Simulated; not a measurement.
# As4Ru2, PBE: a self-consistent calculation at fixed positions

Program: an electronic-structure code (development build), plane waves with its own PAW datasets. The cell is a known structure type with other elements put in, then strained and with its atoms displaced. It was generated, and needn't be a real material.

## Input

Lengths are in Å, energies in eV and positions fractional. Keys for the starting density, mixing and convergence are left out.

```yaml
crystal:
  lattice:
    - [0.004129, 3.285365, -0.028535]
    - [4.312409, -1.637143, -0.002593]
    - [-0.569712, 1.700521, -6.729294]
  atoms:
    - { symbol: As, position: [0.145831, 0.24216, 0.979276] }
    - { symbol: As, position: [0.870919, 0.751503, 0.020799] }
    - { symbol: As, position: [0.601903, 0.807916, 0.609119] }
    - { symbol: As, position: [0.414226, 0.201256, 0.393773] }
    - { symbol: Ru, position: [0.850051, 0.37523, 0.694119] }
    - { symbol: Ru, position: [0.177453, 0.617064, 0.292056] }
kpoints:
  mp_grid: { grid: [6, 4, 3], shift: [0.0, 0.5, 0.0] }
magnetization:
  spin_polarized: false
scf:
  occupations: { method: fermi_dirac }
  lower_state_search: "off"
hamiltonian:
  pseudopotentials: { kind: paw }
  xc: pbe
basis:
  ecutwfc: 420
```

## Result

- Free energy: -31181.3321 eV per cell, -5196.8887 eV per atom (its zero depends on the PAW datasets)
- Energy extrapolated to zero smearing: -31181.2590 eV per cell
- Valence electrons: 92
- k-points at the start of the run: 36
- Spin: not polarised

Electrons near each atom are the smooth valence density's integral over a sphere (radii in Å: As 1.40, Ru 1.40). The spheres may overlap, only waves up to 11 Å⁻¹ are summed, and the values aren't ionic charges.

| Atom | Electrons |
|---|---|
| As 1 | 14.45 |
| As 2 | 14.47 |
| As 3 | 14.21 |
| As 4 | 14.23 |
| Ru 5 | 15.35 |
| Ru 6 | 15.35 |

Long-wave Fourier components of the smooth valence density, as its integral over the cell times exp(-iG·r), in electrons:

| h k l | d, Å | Re | Im |
|---|---|---|---|
| 0 0 1 | 6.716 | -2.91 | -0.20 |
| 0 1 0 | 4.300 | -9.30 | -0.66 |
| 0 1 -1 | 3.763 | -4.74 | 0.00 |
| 0 1 1 | 3.495 | 4.07 | 2.08 |
| 0 0 2 | 3.358 | 8.00 | -1.62 |
| 1 -1 1 | 3.018 | 8.33 | -1.22 |
| 1 0 0 | 3.004 | 6.34 | -0.70 |
| 1 0 1 | 2.987 | 2.10 | -0.34 |
| 1 -1 0 | 2.959 | 2.15 | 0.81 |
| 0 1 -2 | 2.757 | -2.78 | -1.03 |
| 1 -1 2 | 2.584 | 39.1 | -1.74 |
| 1 0 -1 | 2.549 | 38.1 | -2.66 |
| 0 1 2 | 2.549 | 26.0 | -0.36 |
| 1 0 2 | 2.519 | 22.1 | -1.20 |

This state isn't known to be the ground state.
